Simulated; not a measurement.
# YCd3N, a composed functional: a self-consistent calculation at fixed positions

Program: an electronic-structure code (development build), plane waves with its own PAW datasets. The cell is a known structure type with other elements put in, at an estimated volume. It was generated, and needn't be a real material.

## Input

Lengths are in Å, energies in eV and positions fractional. Keys for the starting density, mixing and convergence are left out.

```yaml
crystal:
  lattice:
    - [4.564595, 0.0, 0.0]
    - [0.0, 4.564595, 0.0]
    - [0.0, 0.0, 4.564595]
  atoms:
    - { symbol: "Y", position: [0.0, 0.0, 0.0] }
    - { symbol: Cd, position: [0.0, 0.5, 0.5] }
    - { symbol: Cd, position: [0.5, 0.0, 0.5] }
    - { symbol: Cd, position: [0.5, 0.5, 0.0] }
    - { symbol: "N", position: [0.5, 0.5, 0.5] }
kpoints:
  mp_grid: { grid: [4, 4, 4], shift: [0.5, 0.5, 0.5] }
magnetization:
  spin_polarized: false
scf:
  occupations: { method: fermi_dirac, width: 0.0152 }
  lower_state_search: "off"
hamiltonian:
  pseudopotentials: { kind: paw }
  xc: { exchange: r2scan, correlation: pbe }
basis:
  ecutwfc: 500
```

## Result

- Free energy: -29045.2560 eV per cell, -5809.0512 eV per atom (its zero depends on the PAW datasets)
- Energy extrapolated to zero smearing: -29045.2551 eV per cell
- Valence electrons: 76
- k-points at the start of the run: 4
- Spin: not polarised

Electrons near each atom are the smooth valence density's integral over a sphere (radii in Å: Y 1.40, Cd 1.40, N 1.02). The spheres may overlap, only waves up to 11 Å⁻¹ are summed, and the values aren't ionic charges.

| Atom | Electrons |
|---|---|
| Y 1 | 8.85 |
| Cd 2 | 18.85 |
| Cd 3 | 18.85 |
| Cd 4 | 18.85 |
| N 5 | 4.73 |

Long-wave Fourier components of the smooth valence density, as its integral over the cell times exp(-iG·r), in electrons:

| h k l | d, Å | Re | Im |
|---|---|---|---|
| 0 0 1 | 4.565 | -13.2 | 0.00 |
| 0 1 0 | 4.565 | -13.2 | 0.00 |
| 1 0 0 | 4.565 | -13.2 | 0.00 |
| 0 1 1 | 3.228 | -4.95 | 0.00 |
| 0 1 -1 | 3.228 | -4.95 | 0.00 |
| 1 0 1 | 3.228 | -4.95 | 0.00 |
| 1 0 -1 | 3.228 | -4.95 | 0.00 |
| 1 1 0 | 3.228 | -4.95 | 0.00 |
| 1 -1 0 | 3.228 | -4.95 | 0.00 |
| 1 1 1 | 2.635 | 37.9 | 0.00 |
| 1 1 -1 | 2.635 | 37.9 | 0.00 |
| 1 -1 1 | 2.635 | 37.9 | 0.00 |
| 1 -1 -1 | 2.635 | 37.9 | 0.00 |
| 0 0 2 | 2.282 | 38.5 | 0.00 |

This state isn't known to be the ground state.
